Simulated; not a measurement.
# Eu2Sn2Cd2S8, r2SCAN: a self-consistent calculation at fixed positions

Program: an electronic-structure code (development build), plane waves with its own PAW datasets. The cell is a known structure type with other elements put in, at an estimated volume. It was generated, and needn't be a real material.

## Input

Lengths are in Å, energies in eV and positions fractional. Keys for the starting density, mixing and convergence are left out.

```yaml
crystal:
  lattice:
    - [-10.45591, 0.0, 0.0]
    - [0.0, -5.181951, 3.274959]
    - [0.0, 5.181951, 3.274959]
  atoms:
    - { symbol: Eu, position: [0.0, 0.0, 0.0] }
    - { symbol: Eu, position: [0.5, 0.0, 0.0] }
    - { symbol: Sn, position: [0.75, 0.72854, 0.29418] }
    - { symbol: Sn, position: [0.25, 0.29418, 0.72854] }
    - { symbol: Cd, position: [0.75, 0.38368, 0.72398] }
    - { symbol: Cd, position: [0.25, 0.72398, 0.38368] }
    - { symbol: S, position: [0.92186, 0.52966, 0.07354] }
    - { symbol: S, position: [0.07814, 0.07354, 0.52966] }
    - { symbol: S, position: [0.57814, 0.52966, 0.07354] }
    - { symbol: S, position: [0.42186, 0.07354, 0.52966] }
    - { symbol: S, position: [0.75, 0.09744, 0.28736] }
    - { symbol: S, position: [0.25, 0.28736, 0.09744] }
    - { symbol: S, position: [0.75, 0.80899, 0.68521] }
    - { symbol: S, position: [0.25, 0.68521, 0.80899] }
kpoints:
  mp_grid: { grid: [2, 3, 3], shift: [0.5, 0.0, 0.0] }
magnetization:
  spin_polarized: false
scf:
  occupations: { method: fermi_dirac, width: 0.1495 }
  lower_state_search: standard
hamiltonian:
  pseudopotentials: { kind: paw }
  xc: r2scan
basis:
  ecutwfc: 500
```

## Result

- Free energy: -53419.5531 eV per cell, -3815.6824 eV per atom (its zero depends on the PAW datasets)
- Energy extrapolated to zero smearing: -53419.0316 eV per cell
- Valence electrons: 150
- k-points at the start of the run: 9 (the crystal's symmetry wasn't imposed)
- Spin: not polarised

Electrons near each atom are the smooth valence density's integral over a sphere (radii in Å: Eu 1.40, Sn 1.40, Cd 1.40, S 1.32). The spheres may overlap, only waves up to 11 Å⁻¹ are summed, and the values aren't ionic charges.

| Atom | Electrons |
|---|---|
| Eu 1 | 14.67 |
| Eu 2 | 14.67 |
| Sn 3 | 12.82 |
| Sn 4 | 12.82 |
| Cd 5 | 18.67 |
| Cd 6 | 18.67 |
| S 7 | 5.45 |
| S 8 | 5.45 |
| S 9 | 5.45 |
| S 10 | 5.45 |
| S 11 | 5.50 |
| S 12 | 5.50 |
| S 13 | 5.48 |
| S 14 | 5.48 |

Long-wave Fourier components of the smooth valence density, as its integral over the cell times exp(-iG·r), in electrons:

| h k l | d, Å | Re | Im |
|---|---|---|---|
| 0 0 1 | 5.537 | 8.95 | 4.83 |
| 0 1 0 | 5.537 | 8.95 | 4.83 |
| 2 0 0 | 5.228 | -38.0 | -0.01 |
| 0 1 -1 | 5.182 | -19.9 | 0.00 |
| 1 0 1 | 4.893 | -2.04 | 8.14 |
| 1 0 -1 | 4.893 | 2.04 | 8.12 |
| 1 1 0 | 4.893 | 2.04 | -8.14 |
| 1 -1 0 | 4.893 | -2.04 | -8.12 |
| 1 1 -1 | 4.643 | -19.1 | -0.03 |
| 1 -1 1 | 4.643 | 19.1 | 0.03 |
| 2 0 1 | 3.801 | 38.5 | -7.38 |
| 2 0 -1 | 3.801 | 38.5 | 7.36 |
| 2 1 0 | 3.801 | 38.5 | -7.38 |
| 2 -1 0 | 3.801 | 38.5 | 7.36 |

This state isn't known to be the ground state.
